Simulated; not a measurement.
# IEu2, r2SCAN: a self-consistent calculation at fixed positions

Program: an electronic-structure code (development build), plane waves with its own PAW datasets. The cell is a known structure type with other elements put in, at an estimated volume. It was generated, and needn't be a real material.

## Input

Lengths are in Å, energies in eV and positions fractional. Keys for the starting density, mixing and convergence are left out.

```yaml
crystal:
  lattice:
    - [0.0, 4.071979, 4.071979]
    - [4.071979, 0.0, 4.071979]
    - [4.071979, 4.071979, 0.0]
  atoms:
    - { symbol: I, position: [0.0, 0.0, 0.0] }
    - { symbol: Eu, position: [0.25, 0.25, 0.25] }
    - { symbol: Eu, position: [0.75, 0.75, 0.75] }
kpoints:
  mp_grid: { grid: [4, 4, 4], shift: [0.0, 0.0, 0.0] }
magnetization:
  spin_polarized: false
scf:
  occupations: { method: cold, width: 0.1864 }
hamiltonian:
  pseudopotentials: { kind: paw }
  xc: r2scan
basis:
  ecutwfc: 500
```

## Result

- Free energy: -25073.5817 eV per cell, -8357.8606 eV per atom (its zero depends on the PAW datasets)
- Energy extrapolated to zero smearing: -25073.5294 eV per cell
- Valence electrons: 51
- k-points at the start of the run: 36 (the crystal's symmetry wasn't imposed)
- Spin: not polarised

Electrons near each atom are the smooth valence density's integral over a sphere (radii in Å: I 1.40, Eu 1.40). The spheres may overlap, only waves up to 11 Å⁻¹ are summed, and the values aren't ionic charges.

| Atom | Electrons |
|---|---|
| I 1 | 15.08 |
| Eu 2 | 14.70 |
| Eu 3 | 14.70 |

Long-wave Fourier components of the smooth valence density, as its integral over the cell times exp(-iG·r), in electrons:

| h k l | d, Å | Re | Im |
|---|---|---|---|
| 0 0 1 | 4.702 | 13.2 | 0.00 |
| 0 1 0 | 4.702 | 13.2 | 0.00 |
| 1 0 0 | 4.702 | 13.2 | 0.00 |
| 1 1 1 | 4.702 | 13.2 | 0.00 |
| 0 1 1 | 4.072 | -11.3 | 0.00 |
| 1 0 1 | 4.072 | -11.3 | 0.00 |
| 1 1 0 | 4.072 | -11.3 | 0.00 |
| 0 1 -1 | 2.879 | 28.5 | 0.00 |
| 1 0 -1 | 2.879 | 28.5 | 0.00 |
| 1 1 2 | 2.879 | 28.5 | 0.00 |
| 1 2 1 | 2.879 | 28.5 | 0.00 |
| 1 -1 0 | 2.879 | 28.5 | 0.00 |
| 2 1 1 | 2.879 | 28.5 | 0.00 |
| 0 1 2 | 2.455 | 8.24 | 0.00 |

This state isn't known to be the ground state.
